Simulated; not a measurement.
# Ni5P4C2Y4, r2SCAN: a self-consistent calculation at fixed positions

Program: an electronic-structure code (development build), plane waves with its own PAW datasets. The system is an isolated atom, molecule or cluster in a periodic box.

## Input

Lengths are in Å, energies in eV and positions fractional. Keys for the starting density, mixing and convergence are left out.

```yaml
crystal:
  lattice:
    - [13.327387, 0.0, 0.0]
    - [0.0, 13.193223, 0.0]
    - [0.0, 0.0, 13.485529]
  atoms:
    - { symbol: Ni, position: [0.576739694, 0.324672836, 0.509818066], spin: 2 }
    - { symbol: P, position: [0.525176342, 0.420006125, 0.652554118] }
    - { symbol: Ni, position: [0.464816436, 0.504326238, 0.502578061], spin: 2 }
    - { symbol: Ni, position: [0.348002039, 0.415000197, 0.355416101], spin: 2 }
    - { symbol: P, position: [0.283636758, 0.50855555, 0.495492261] }
    - { symbol: P, position: [0.524346289, 0.405383562, 0.369091651] }
    - { symbol: C, position: [0.588290449, 0.450322663, 0.290745908] }
    - { symbol: "Y", position: [0.332747995, 0.286521105, 0.582328382] }
    - { symbol: Ni, position: [0.579415087, 0.586300499, 0.647860647], spin: 2 }
    - { symbol: Ni, position: [0.353125571, 0.676075245, 0.49882378], spin: 2 }
    - { symbol: P, position: [0.526913901, 0.668529321, 0.51113426] }
    - { symbol: "Y", position: [0.716363242, 0.534800402, 0.429805893] }
    - { symbol: C, position: [0.604628049, 0.713478895, 0.426730806] }
    - { symbol: "Y", position: [0.335739636, 0.551313732, 0.719689404] }
    - { symbol: "Y", position: [0.480956409, 0.619815908, 0.280310596] }
kpoints:
  mp_grid: { grid: [1, 1, 1], shift: [0.0, 0.0, 0.0] }
magnetization:
  spin_polarized: true
scf:
  occupations: { method: fermi_dirac, width: 0.027 }
hamiltonian:
  pseudopotentials: { kind: paw }
  xc: r2scan
basis:
  ecutwfc: 500
```

## Result

- Free energy: -48186.6641 eV per cell, -3212.4443 eV per atom (its zero depends on the PAW datasets)
- Energy extrapolated to zero smearing: -48186.6637 eV per cell
- Valence electrons: 162
- k-points at the start of the run: 1
- Spin: collinear
- Total spin moment of the cell: about 2.0 μB

Electrons near each atom are the smooth valence density's integral over a sphere (radii in Å: Ni 1.38, P 1.39, C 1.06, Y 1.40). The spheres may overlap, only waves up to 11 Å⁻¹ are summed, and the values aren't ionic charges. The spin moments are the program's own, from other spheres that don't overlap.

| Atom | Electrons | Spin moment, μB |
|---|---|---|
| Ni 1 | 17.32 | 0.56 |
| P 2 | 4.36 | 0.04 |
| Ni 3 | 17.74 | 0.01 |
| Ni 4 | 17.26 | -0.57 |
| P 5 | 4.33 | -0.01 |
| P 6 | 5.63 | 0.00 |
| C 7 | 4.02 | 0.01 |
| Y 8 | 8.59 | 0.21 |
| Ni 9 | 17.44 | 0.29 |
| Ni 10 | 17.32 | -0.39 |
| P 11 | 5.24 | 0.01 |
| Y 12 | 8.59 | -0.14 |
| C 13 | 3.69 | 0.06 |
| Y 14 | 8.59 | 0.24 |
| Y 15 | 8.62 | 0.20 |

Long-wave Fourier components of the smooth valence density, as its integral over the cell times exp(-iG·r), in electrons:

| h k l | d, Å | Re | Im |
|---|---|---|---|
| 0 0 1 | 13.486 | -117 | -2.83 |
| 1 0 0 | 13.327 | -114 | -22.5 |
| 0 1 0 | 13.193 | -114 | 5.09 |
| 1 0 1 | 9.479 | 81.9 | 15.7 |
| 1 0 -1 | 9.479 | 82.4 | 12.9 |
| 0 1 1 | 9.431 | 74.7 | 2.84 |
| 0 1 -1 | 9.431 | 82.2 | -3.93 |
| 1 1 0 | 9.376 | 80.1 | 9.67 |
| 1 -1 0 | 9.376 | 80.3 | 17.4 |
| 1 1 1 | 7.698 | -53.4 | -7.24 |
| 1 1 -1 | 7.698 | -62.1 | -9.05 |
| 1 -1 1 | 7.698 | -52.5 | -8.85 |
| 1 -1 -1 | 7.698 | -52.3 | -3.91 |
| 0 0 2 | 6.743 | 40.8 | 1.80 |

This state isn't known to be the ground state.
